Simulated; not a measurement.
# Fe2Se2, PBE +U: a self-consistent calculation at fixed positions

Program: an electronic-structure code (development build), plane waves with its own PAW datasets. The cell is a known structure type with other elements put in, at an estimated volume. It was generated, and needn't be a real material.

## Input

Lengths are in Å, energies in eV and positions fractional. Keys for the starting density, mixing and convergence are left out.

```yaml
crystal:
  lattice:
    - [5.42630289, 2.71315144, 2.71315144]
    - [2.71315144, 5.42630289, 2.71315144]
    - [2.71315144, 2.71315144, 5.42630289]
  atoms:
    - { symbol: Fe, position: [0.0, 0.0, 0.0], spin: 4.0 }
    - { symbol: Fe, position: [0.5, 0.5, 0.5], spin: -4.0 }
    - { symbol: Se, position: [0.25, 0.25, 0.25] }
    - { symbol: Se, position: [0.75, 0.75, 0.75] }
kpoints:
  mp_grid: { grid: [6, 6, 6], shift: [0.0, 0.0, 0.0] }
magnetization:
  spin_polarized: true
scf:
  occupations: { method: fermi_dirac, width: 0.0364 }
hamiltonian:
  pseudopotentials: { kind: paw }
  xc: pbe
  hubbard:
    projectors: all-electron-ortho-atomic
    sites: [{ species: Fe, l: d, u_eff: 6.78 }]
basis:
  ecutwfc: 420
```

## Result

- Free energy: -19895.7533 eV per cell, -4973.9383 eV per atom (its zero depends on the PAW datasets)
- Energy extrapolated to zero smearing: -19895.7533 eV per cell
- Valence electrons: 64
- k-points at the start of the run: 112 (the crystal's symmetry wasn't imposed)
- Spin: collinear
- Total spin moment of the cell: about 0.0 μB

Electrons near each atom are the smooth valence density's integral over a sphere (radii in Å: Fe 1.40, Se 1.40). The spheres may overlap, only waves up to 11 Å⁻¹ are summed, and the values aren't ionic charges. The spin moments are the program's own, from other spheres that don't overlap.

| Atom | Electrons | Spin moment, μB |
|---|---|---|
| Fe 1 | 14.93 | 3.66 |
| Fe 2 | 14.93 | -3.66 |
| Se 3 | 15.17 | 0.00 |
| Se 4 | 15.17 | 0.00 |

Long-wave Fourier components of the smooth valence density, as the integral over the cell of the density times exp(-iG·r), in electrons:

| h k l | d, Å | Re | Im |
|---|---|---|---|
| 1 0 0 | 3.272 | -0.09 | 0.00 |
| 0 0 1 | 3.272 | 0.09 | 0.00 |
| 0 1 1 | 3.133 | 0.57 | 0.00 |
| 1 0 1 | 3.133 | 0.63 | 0.00 |
| 1 1 0 | 3.133 | 0.57 | 0.00 |
| 2 2 2 | 3.133 | 0.50 | 0.00 |
| 1 1 2 | 2.713 | 41.6 | 0.00 |
| 1 2 1 | 2.713 | 41.5 | 0.00 |
| 2 1 1 | 2.713 | 41.6 | 0.00 |
| 1 2 2 | 2.490 | -0.07 | 0.00 |
| 2 2 1 | 2.490 | 0.07 | 0.00 |
| 2 2 3 | 2.089 | 0.15 | 0.00 |
| 3 2 2 | 2.089 | -0.15 | 0.00 |
| 0 1 -1 | 1.919 | 31.2 | 0.00 |

This state isn't known to be the ground state.
